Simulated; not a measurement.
# RhTa, PBE: a self-consistent calculation at fixed positions

Program: an electronic-structure code (development build), plane waves with its own PAW datasets. The cell is a known structure type with other elements put in, at an estimated volume. It was generated, and needn't be a real material.

## Input

Lengths are in Å, energies in eV and positions fractional. Keys for the starting density, mixing and convergence are left out.

```yaml
crystal:
  lattice:
    - [3.129982, 0.0, 0.0]
    - [0.0, 3.129982, 0.0]
    - [0.0, 0.0, 3.180577]
  atoms:
    - { symbol: Rh, position: [0.0, 0.0, 0.0] }
    - { symbol: Ta, position: [0.5, 0.5, 0.5] }
kpoints:
  mp_grid: { grid: [6, 6, 6], shift: [0.0, 0.0, 0.0] }
magnetization:
  spin_polarized: false
scf:
  occupations: { method: fermi_dirac }
  lower_state_search: "off"
hamiltonian:
  pseudopotentials: { kind: paw }
  xc: pbe
basis:
  ecutwfc: 420
```

## Result

- Free energy: -16335.6934 eV per cell, -8167.8467 eV per atom (its zero depends on the PAW datasets)
- Energy extrapolated to zero smearing: -16335.6499 eV per cell
- Valence electrons: 30
- k-points at the start of the run: 40
- Spin: not polarised

Electrons near each atom are the smooth valence density's integral over a sphere (radii in Å: Rh 1.40, Ta 1.40). The spheres may overlap, only waves up to 11 Å⁻¹ are summed, and the values aren't ionic charges.

| Atom | Electrons |
|---|---|
| Rh 1 | 16.59 |
| Ta 2 | 11.29 |

Long-wave Fourier components of the smooth valence density, as the integral over the cell of the density times exp(-iG·r), in electrons:

| h k l | d, Å | Re | Im |
|---|---|---|---|
| 0 0 1 | 3.181 | 4.25 | 0.00 |
| 0 1 0 | 3.130 | 4.24 | 0.00 |
| 1 0 0 | 3.130 | 4.24 | 0.00 |
| 0 1 1 | 2.231 | 12.0 | 0.00 |
| 0 1 -1 | 2.231 | 12.0 | 0.00 |
| 1 0 1 | 2.231 | 12.0 | 0.00 |
| 1 0 -1 | 2.231 | 12.0 | 0.00 |
| 1 1 0 | 2.213 | 11.8 | 0.00 |
| 1 -1 0 | 2.213 | 11.8 | 0.00 |
| 1 1 1 | 1.817 | 2.82 | 0.00 |
| 1 1 -1 | 1.817 | 2.82 | 0.00 |
| 1 -1 1 | 1.817 | 2.82 | 0.00 |
| 1 -1 -1 | 1.817 | 2.82 | 0.00 |
| 0 0 2 | 1.590 | 6.25 | 0.00 |

This state isn't known to be the ground state.
